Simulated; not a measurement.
# K2C2F4, a composed functional: a self-consistent calculation at fixed positions

Program: an electronic-structure code (development build), plane waves with its own PAW datasets. The cell is a known structure type with other elements put in, at an estimated volume, with no exact symmetry. It was generated, and needn't be a real material.

## Input

Lengths are in Å, energies in eV and positions fractional. Keys for the starting density, mixing and convergence are left out.

```yaml
crystal:
  lattice:
    - [-2.87226258, 2.88942061, 3.53980901]
    - [2.64264091, -2.8380745, 3.30587484]
    - [3.02422415, 2.99003507, -3.49705792]
  atoms:
    - { symbol: K, position: [0.264474, 0.270887, 0.020439] }
    - { symbol: K, position: [0.747225, 0.755414, 0.00893] }
    - { symbol: C, position: [0.47947, 0.976511, 0.479542] }
    - { symbol: C, position: [0.991079, 0.487565, 0.48165] }
    - { symbol: F, position: [0.645218, 0.148767, 0.795159] }
    - { symbol: F, position: [0.156502, 0.366699, 0.511145] }
    - { symbol: F, position: [0.36508, 0.856911, 0.204595] }
    - { symbol: F, position: [0.854502, 0.639857, 0.483437] }
kpoints:
  mp_grid: { grid: [4, 4, 4], shift: [0.5, 0.0, 0.0] }
magnetization:
  spin_polarized: false
scf:
  occupations: { method: fermi_dirac }
  lower_state_search: "off"
hamiltonian:
  pseudopotentials: { kind: paw }
  xc:
    exchange: { pbe: { weight: 1.0, kappa: 1.132, mu: 0.1012 } }
    correlation: { pbe: { weight: 1.0, beta: 0.0866 } }
basis:
  ecutwfc: 420
```

## Result

- Free energy: -6661.6660 eV per cell, -832.7083 eV per atom (its zero depends on the PAW datasets)
- Energy extrapolated to zero smearing: -6661.5465 eV per cell
- Valence electrons: 54
- k-points at the start of the run: 32
- Spin: not polarised

Electrons near each atom are the smooth valence density's integral over a sphere (radii in Å: K 1.40, C 1.06, F 0.96). The spheres may overlap, only waves up to 11 Å⁻¹ are summed, and the values aren't ionic charges.

| Atom | Electrons |
|---|---|
| K 1 | 7.88 |
| K 2 | 7.89 |
| C 3 | 5.74 |
| C 4 | 6.74 |
| F 5 | 6.87 |
| F 6 | 7.08 |
| F 7 | 7.08 |
| F 8 | 7.09 |

Long-wave Fourier components of the smooth valence density, as its integral over the cell times exp(-iG·r), in electrons:

| h k l | d, Å | Re | Im |
|---|---|---|---|
| 1 0 -1 | 4.508 | -1.21 | 0.51 |
| 1 0 0 | 4.493 | -1.46 | -0.07 |
| 0 1 -1 | 4.416 | -0.35 | -0.44 |
| 0 1 0 | 4.217 | -1.10 | 0.16 |
| 0 0 1 | 4.185 | -1.89 | -2.15 |
| 1 -1 0 | 3.968 | -2.62 | 0.86 |
| 1 1 -1 | 3.417 | 15.9 | -0.36 |
| 1 -1 1 | 2.936 | 8.14 | 0.10 |
| 1 -1 -1 | 2.826 | 8.53 | 0.69 |
| 1 1 -2 | 2.697 | -19.2 | 0.00 |
| 2 0 -1 | 2.669 | -20.0 | -0.20 |
| 1 1 0 | 2.599 | -19.3 | 0.44 |
| 0 2 -1 | 2.516 | -18.9 | 0.23 |
| 0 1 -2 | 2.496 | -13.4 | 0.70 |

This state isn't known to be the ground state.
